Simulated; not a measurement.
# NiEr, HSE06: a self-consistent calculation at fixed positions

Program: an electronic-structure code (development build), plane waves with its own PAW datasets. The cell is a known structure type with other elements put in, at an estimated volume. It was generated, and needn't be a real material.

## Input

Lengths are in Å, energies in eV and positions fractional. Keys for the starting density, mixing and convergence are left out.

```yaml
crystal:
  lattice:
    - [0.0, 2.526583, 2.526583]
    - [2.526583, 0.0, 2.526583]
    - [2.526583, 2.526583, 0.0]
  atoms:
    - { symbol: Ni, position: [0.5, 0.5, 0.5] }
    - { symbol: Er, position: [0.0, 0.0, 0.0] }
kpoints:
  mp_grid: { grid: [4, 4, 4], shift: [0, 0, 0] }
magnetization:
  spin_polarized: false
scf:
  occupations: { method: fermi_dirac, width: 0.1 }
hamiltonian:
  pseudopotentials: { kind: paw }
  xc: hse06
basis:
  ecutwfc: 420
```

## Result

The hybrid ran on the mesh above. Its free energy and density were then corrected to a 6×6×6 mesh, by adding the change that a PBE run showed between the two meshes.

- Free energy: -17920.6782 eV per cell, -8960.3391 eV per atom (its zero depends on the PAW datasets)
- Valence electrons: 40
- k-points at the start of the run: 8
- Spin: not polarised

Electrons near each atom are the smooth valence density's integral over a sphere (radii in Å: Ni 1.38, Er 1.40). The spheres may overlap, only waves up to 11 Å⁻¹ are summed, and the values aren't ionic charges.

| Atom | Electrons |
|---|---|
| Ni 1 | 18.06 |
| Er 2 | 20.52 |

Long-wave Fourier components of the smooth valence density, as its integral over the cell times exp(-iG·r), in electrons:

| h k l | d, Å | Re | Im |
|---|---|---|---|
| 0 0 1 | 2.917 | 0.81 | 0.00 |
| 0 1 0 | 2.917 | 0.81 | 0.00 |
| 1 0 0 | 2.917 | 0.81 | 0.00 |
| 1 1 1 | 2.917 | 0.81 | 0.00 |
| 0 1 1 | 2.527 | 25.4 | 0.00 |
| 1 0 1 | 2.527 | 25.4 | 0.00 |
| 1 1 0 | 2.527 | 25.4 | 0.00 |
| 0 1 -1 | 1.787 | 18.4 | 0.00 |
| 1 0 -1 | 1.787 | 18.4 | 0.00 |
| 1 1 2 | 1.787 | 18.4 | 0.00 |
| 1 -1 0 | 1.787 | 18.4 | 0.00 |
| 1 2 1 | 1.787 | 18.4 | 0.00 |
| 2 1 1 | 1.787 | 18.4 | 0.00 |
| 0 1 2 | 1.524 | -1.10 | 0.00 |

A later search on this cell and these settings reached a lower state, so the state above isn't the ground state.
